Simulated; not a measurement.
# Co2CuPr, PBE: a self-consistent calculation at fixed positions

Program: an electronic-structure code (development build), plane waves with its own PAW datasets. The cell is a known structure type with other elements put in, then strained and with its atoms displaced. It was generated, and needn't be a real material.

## Input

Lengths are in Å, energies in eV and positions fractional. Keys for the starting density, mixing and convergence are left out.

```yaml
crystal:
  lattice:
    - [0.019366, 3.435773, 3.488668]
    - [3.51853, 0.01162, 3.496414]
    - [3.453955, 3.378944, 0.076195]
  atoms:
    - { symbol: Co, position: [0.265961, 0.218238, 0.242591] }
    - { symbol: Co, position: [0.750742, 0.763243, 0.719373] }
    - { symbol: Cu, position: [0.516406, 0.480281, 0.496125] }
    - { symbol: Pr, position: [0.005378, 0.025544, 0.978762] }
kpoints:
  mp_grid: { grid: [5, 5, 5], shift: [0.5, 0.5, 0.5] }
magnetization:
  spin_polarized: false
scf:
  occupations: { method: fermi_dirac }
  lower_state_search: "off"
hamiltonian:
  pseudopotentials: { kind: paw }
  xc: pbe
basis:
  ecutwfc: 420
```

## Result

- Free energy: -23809.4603 eV per cell, -5952.3651 eV per atom (its zero depends on the PAW datasets)
- Energy extrapolated to zero smearing: -23809.2518 eV per cell
- Valence electrons: 66
- k-points at the start of the run: 63
- Spin: not polarised

Electrons near each atom are the smooth valence density's integral over a sphere (radii in Å: Co 1.39, Cu 1.40, Pr 1.40). The spheres may overlap, only waves up to 11 Å⁻¹ are summed, and the values aren't ionic charges.

| Atom | Electrons |
|---|---|
| Co 1 | 16.18 |
| Co 2 | 16.19 |
| Cu 3 | 18.15 |
| Pr 4 | 10.38 |

Long-wave Fourier components of the smooth valence density, as its integral over the cell times exp(-iG·r), in electrons:

| h k l | d, Å | Re | Im |
|---|---|---|---|
| 1 1 1 | 4.017 | -9.01 | -1.29 |
| 0 1 0 | 3.998 | -4.40 | -3.02 |
| 1 0 0 | 3.988 | -9.72 | 1.48 |
| 0 0 1 | 3.901 | -10.6 | 0.37 |
| 0 1 1 | 3.476 | -4.46 | -2.67 |
| 1 1 0 | 3.453 | -4.80 | -1.14 |
| 1 0 1 | 3.401 | -4.65 | -2.34 |
| 1 2 1 | 2.480 | 38.7 | 5.39 |
| 2 1 1 | 2.448 | 39.2 | 0.50 |
| 1 -1 0 | 2.447 | 38.4 | -4.87 |
| 1 0 -1 | 2.420 | 38.4 | -6.07 |
| 1 1 2 | 2.414 | 38.1 | 6.52 |
| 0 1 -1 | 2.399 | 37.9 | -1.12 |
| 0 2 1 | 2.108 | -12.7 | -4.67 |

This state isn't known to be the ground state.
